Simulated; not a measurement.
# Sb2Rb6, PBE: a self-consistent calculation at fixed positions

Program: an electronic-structure code (development build), plane waves with its own PAW datasets. The cell is a known structure type with other elements put in, at an estimated volume. It was generated, and needn't be a real material.

## Input

Lengths are in Å, energies in eV and positions fractional. Keys for the starting density, mixing and convergence are left out.

```yaml
crystal:
  lattice:
    - [6.101715, 0.0, 0.0]
    - [-3.050857, 5.284244, 0.0]
    - [0.0, 0.0, 10.818143]
  atoms:
    - { symbol: Sb, position: [0.3333, 0.6667, 0.25], spin: 0.125 }
    - { symbol: Sb, position: [0.6666, 0.3333, 0.75], spin: 0.125 }
    - { symbol: Rb, position: [0.0, 0.0, 0.25], spin: 0.125 }
    - { symbol: Rb, position: [0.0, 0.0, 0.75], spin: 0.125 }
    - { symbol: Rb, position: [0.3333, 0.6667, 0.5833], spin: 0.125 }
    - { symbol: Rb, position: [0.6666, 0.3333, 0.0833], spin: 0.125 }
    - { symbol: Rb, position: [0.3333, 0.6667, 0.9167], spin: 0.125 }
    - { symbol: Rb, position: [0.6667, 0.3334, 0.4167], spin: 0.125 }
kpoints:
  mp_grid: { grid: [4, 4, 2], shift: [0.0, 0.0, 0.5] }
magnetization:
  spin_polarized: true
scf:
  occupations: { method: fermi_dirac, width: 0.0295 }
hamiltonian:
  pseudopotentials: { kind: paw }
  xc: pbe
basis:
  ecutwfc: 420
total_charge: -1.0
```

## Result

- Free energy: -32569.4812 eV per cell, -4071.1852 eV per atom (its zero depends on the PAW datasets)
- Energy extrapolated to zero smearing: -32569.4739 eV per cell
- Valence electrons: 85
- k-points at the start of the run: 16
- Spin: collinear
- Total spin moment of the cell: about 0.9 μB

Electrons near each atom are the smooth valence density's integral over a sphere (radii in Å: Sb 1.40, Rb 1.40). The spheres may overlap, only waves up to 11 Å⁻¹ are summed, and the values aren't ionic charges. The spin moments are the program's own, from other spheres that don't overlap.

| Atom | Electrons | Spin moment, μB |
|---|---|---|
| Sb 1 | 13.16 | 0.03 |
| Sb 2 | 13.16 | 0.03 |
| Rb 3 | 7.51 | 0.04 |
| Rb 4 | 7.51 | 0.04 |
| Rb 5 | 7.49 | 0.02 |
| Rb 6 | 7.49 | 0.02 |
| Rb 7 | 7.49 | 0.02 |
| Rb 8 | 7.49 | 0.02 |

Long-wave Fourier components of the smooth valence density, as its integral over the cell times exp(-iG·r), in electrons:

| h k l | d, Å | Re | Im |
|---|---|---|---|
| 0 0 2 | 5.409 | -25.6 | 0.00 |
| 0 1 0 | 5.284 | -12.6 | 0.00 |
| 1 0 0 | 5.284 | -12.6 | -0.01 |
| 1 -1 0 | 5.284 | -12.6 | -0.01 |
| 0 1 1 | 4.748 | 10.2 | 0.00 |
| 0 1 -1 | 4.748 | -10.2 | 0.00 |
| 1 0 1 | 4.748 | -10.2 | -0.01 |
| 1 0 -1 | 4.748 | 10.2 | 0.00 |
| 1 -1 1 | 4.748 | 10.2 | 0.00 |
| 1 -1 -1 | 4.748 | -10.2 | 0.00 |
| 0 1 2 | 3.780 | -5.27 | 0.00 |
| 0 1 -2 | 3.780 | -5.27 | 0.00 |
| 1 0 2 | 3.780 | -5.27 | 0.00 |
| 1 0 -2 | 3.780 | -5.26 | 0.00 |

This state isn't known to be the ground state.
